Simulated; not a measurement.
# Zn4Th, PBE: a self-consistent calculation at fixed positions

Program: an electronic-structure code (development build), plane waves with its own PAW datasets. The cell is strained, with displaced atoms. It was generated, and needn't be a real material.

## Input

Lengths are in Å, energies in eV and positions fractional. Keys for the starting density, mixing and convergence are left out.

```yaml
crystal:
  lattice:
    - [0.012174, 4.23526, -0.011958]
    - [4.27271, 0.012174, 0.005794]
    - [2.135369, 2.138314, -5.220108]
  atoms:
    - { symbol: Zn, position: [0.251839, 0.322601, 0.276372] }
    - { symbol: Zn, position: [0.587484, 0.597878, 0.77987] }
    - { symbol: Zn, position: [0.724284, 0.320773, 0.484942] }
    - { symbol: Zn, position: [0.246155, 0.747189, 0.549873] }
    - { symbol: Th, position: [0.044787, 0.043751, 0.007096] }
kpoints:
  mp_grid: { grid: [5, 5, 4], shift: [0.0, 0.5, 0.5] }
magnetization:
  spin_polarized: false
scf:
  occupations: { method: fermi_dirac }
  lower_state_search: "off"
hamiltonian:
  pseudopotentials: { kind: paw }
  xc: pbe
basis:
  ecutwfc: 420
```

## Result

- Free energy: -26509.7333 eV per cell, -5301.9467 eV per atom (its zero depends on the PAW datasets)
- Energy extrapolated to zero smearing: -26509.6857 eV per cell
- Valence electrons: 60
- k-points at the start of the run: 50
- Spin: not polarised

Electrons near each atom are the smooth valence density's integral over a sphere (radii in Å: Zn 1.40, Th 1.40). The spheres may overlap, only waves up to 11 Å⁻¹ are summed, and the values aren't ionic charges.

| Atom | Electrons |
|---|---|
| Zn 1 | 11.72 |
| Zn 2 | 11.58 |
| Zn 3 | 11.58 |
| Zn 4 | 11.48 |
| Th 5 | 8.52 |

Long-wave Fourier components of the smooth valence density, as the integral over the cell of the density times exp(-iG·r), in electrons:

| h k l | d, Å | Re | Im |
|---|---|---|---|
| 0 0 1 | 5.217 | -12.3 | 1.86 |
| 0 1 0 | 3.958 | -10.7 | -3.83 |
| 0 1 1 | 3.950 | -8.67 | -3.16 |
| 1 0 1 | 3.932 | -5.16 | -7.47 |
| 1 0 0 | 3.917 | -3.95 | -6.40 |
| 1 1 1 | 3.017 | -0.22 | 10.4 |
| 1 -1 0 | 2.999 | 4.32 | -0.72 |
| 0 1 -1 | 2.701 | 20.4 | 3.58 |
| 1 0 2 | 2.695 | 2.92 | 1.02 |
| 0 1 2 | 2.694 | 15.2 | -3.22 |
| 1 0 -1 | 2.680 | 11.3 | 7.51 |
| 1 1 2 | 2.614 | 21.5 | -4.40 |
| 1 1 0 | 2.609 | 13.6 | -6.90 |
| 0 0 2 | 2.608 | 1.97 | 2.04 |

This state isn't known to be the ground state.
